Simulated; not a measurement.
# CoSe4SnCu2, PBE: a self-consistent calculation at fixed positions

Program: an electronic-structure code (development build), plane waves with its own PAW datasets. The cell matches entry 1533615 of the Crystallography Open Database, at 1.044 times its volume per atom.

## Input

Lengths are in Å, energies in eV and positions fractional. Keys for the starting density, mixing and convergence are left out.

```yaml
crystal:
  lattice:
    - [0.0, 5.74974, 0.0]
    - [5.74974, 0.0, 0.0]
    - [2.87487, 2.87487, -5.739291]
  atoms:
    - { symbol: Co, position: [0.0, 0.0, 0.0], spin: 3, spin_axis: [0.40874, 0.40874, -0.816] }
    - { symbol: Se, position: [0.3702, 0.3702, 0.7384] }
    - { symbol: Se, position: [0.6298, 0.1086, 0.2616] }
    - { symbol: Se, position: [0.8914, 0.8914, 0.7384] }
    - { symbol: Se, position: [0.1086, 0.6298, 0.2616] }
    - { symbol: Sn, position: [0.5, 0.5, 0.0] }
    - { symbol: Cu, position: [0.75, 0.25, 0.5], spin: -1, spin_axis: [0.40874, 0.40874, -0.816] }
    - { symbol: Cu, position: [0.25, 0.75, 0.5], spin: 1, spin_axis: [0.40874, 0.40874, -0.816] }
kpoints:
  mp_grid: { grid: [4, 4, 3], shift: [0.0, 0.0, 0.0] }
magnetization:
  noncollinear: true
  spin_orbit: false
scf:
  occupations: { method: fermi_dirac }
hamiltonian:
  pseudopotentials: { kind: paw }
  xc: pbe
basis:
  ecutwfc: 420
```

## Result

- Free energy: -46278.8057 eV per cell, -5784.8507 eV per atom (its zero depends on the PAW datasets)
- Energy extrapolated to zero smearing: -46278.7592 eV per cell
- Valence electrons: 133
- k-points at the start of the run: 26
- Spin: spinor wavefunctions
- Total spin moment of the cell: about (1.1, 1.1, -2.2) μB

Electrons near each atom are the smooth valence density's integral over a sphere (radii in Å: Co 1.39, Se 1.40, Sn 1.40, Cu 1.40). The spheres may overlap, only waves up to 11 Å⁻¹ are summed, and the values aren't ionic charges. The spin moments are the program's own, under a smooth weight round each atom that overlaps its neighbours', so an atom can show some of a neighbour's spin and they needn't add up to the total.

| Atom | Electrons | Spin moment (x, y, z), μB |
|---|---|---|
| Co 1 | 16.31 | 0.83, 0.83, -1.65 |
| Se 2 | 15.09 | 0.03, 0.03, -0.05 |
| Se 3 | 15.09 | 0.03, 0.03, -0.05 |
| Se 4 | 15.09 | 0.03, 0.03, -0.05 |
| Se 5 | 15.09 | 0.03, 0.03, -0.05 |
| Sn 6 | 12.23 | 0.00, 0.00, -0.01 |
| Cu 7 | 18.52 | 0.03, 0.03, -0.05 |
| Cu 8 | 18.52 | 0.03, 0.03, -0.05 |

Long-wave Fourier components of the smooth valence density, as its integral over the cell times exp(-iG·r), in electrons:

| h k l | d, Å | Re | Im |
|---|---|---|---|
| 0 0 1 | 5.739 | -12.1 | 0.00 |
| 0 1 0 | 5.141 | 6.43 | 0.00 |
| 0 1 1 | 5.141 | 6.43 | 0.00 |
| 1 0 0 | 5.141 | 6.43 | 0.00 |
| 1 0 1 | 5.141 | 6.43 | 0.00 |
| 1 1 1 | 4.066 | -8.22 | 0.00 |
| 1 -1 0 | 4.066 | -8.22 | 0.00 |
| 1 1 0 | 3.318 | 52.2 | 45.9 |
| 1 1 2 | 3.318 | 52.2 | -45.9 |
| 1 -1 1 | 3.318 | 52.2 | 45.9 |
| 1 -1 -1 | 3.318 | 52.2 | -45.9 |
| 0 1 2 | 3.185 | 2.10 | 0.00 |
| 0 1 -1 | 3.185 | 2.10 | 0.00 |
| 1 0 2 | 3.185 | 2.10 | 0.00 |

This state isn't known to be the ground state.
